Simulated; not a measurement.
# Cr2O2Br2, a composed functional: a self-consistent calculation at fixed positions

Program: an electronic-structure code (development build), plane waves with its own PAW datasets. The cell matches entry 1534386 of the Crystallography Open Database, at 1.026 times its volume per atom.

## Input

Lengths are in Å, energies in eV and positions fractional. Keys for the starting density, mixing and convergence are left out.

```yaml
crystal:
  lattice:
    - [3.89685, 0.0, 0.0]
    - [0.0, 3.260321, 0.0]
    - [0.0, 0.0, 8.433256]
  atoms:
    - { symbol: Cr, position: [0.25, 0.25, 0.102] }
    - { symbol: Cr, position: [0.75, 0.75, 0.898] }
    - { symbol: O, position: [0.25, 0.75, 0.965] }
    - { symbol: O, position: [0.75, 0.25, 0.035] }
    - { symbol: Br, position: [0.25, 0.75, 0.32] }
    - { symbol: Br, position: [0.75, 0.25, 0.68] }
kpoints:
  mp_grid: { grid: [5, 6, 2], shift: [0.0, 0.5, 0.0] }
magnetization:
  spin_polarized: false
scf:
  occupations: { method: fermi_dirac, width: 0.0238 }
  lower_state_search: "off"
hamiltonian:
  pseudopotentials: { kind: paw }
  xc: { exchange: { slater: 0.88, rpbe: 0.12 }, correlation: lda }
basis:
  ecutwfc: 420
```

## Result

- Free energy: -13202.5375 eV per cell, -2200.4229 eV per atom (its zero depends on the PAW datasets)
- Energy extrapolated to zero smearing: -13202.5188 eV per cell
- Valence electrons: 54
- k-points at the start of the run: 18
- Spin: not polarised

Electrons near each atom are the smooth valence density's integral over a sphere (radii in Å: Cr 1.40, O 0.95, Br 1.40). The spheres may overlap, only waves up to 11 Å⁻¹ are summed, and the values aren't ionic charges.

| Atom | Electrons |
|---|---|
| Cr 1 | 13.80 |
| Cr 2 | 13.80 |
| O 3 | 5.68 |
| O 4 | 5.68 |
| Br 5 | 6.11 |
| Br 6 | 6.11 |

Long-wave Fourier components of the smooth valence density, as its integral over the cell times exp(-iG·r), in electrons:

| h k l | d, Å | Re | Im |
|---|---|---|---|
| 0 0 1 | 8.433 | 27.0 | 0.00 |
| 0 0 2 | 4.217 | 9.88 | 0.00 |
| 1 0 1 | 3.538 | -16.7 | 0.00 |
| 1 0 -1 | 3.538 | 16.7 | 0.00 |
| 0 1 1 | 3.041 | -7.87 | 0.00 |
| 0 1 -1 | 3.041 | 7.87 | 0.00 |
| 1 0 2 | 2.862 | -9.77 | 0.00 |
| 1 0 -2 | 2.862 | 9.77 | 0.00 |
| 0 0 3 | 2.811 | 5.37 | 0.00 |
| 0 1 2 | 2.579 | -22.5 | 0.00 |
| 0 1 -2 | 2.579 | 22.5 | 0.00 |
| 1 1 0 | 2.501 | -4.89 | 0.00 |
| 1 -1 0 | 2.501 | 4.89 | 0.00 |
| 1 1 1 | 2.397 | -6.80 | 0.00 |

This state isn't known to be the ground state.
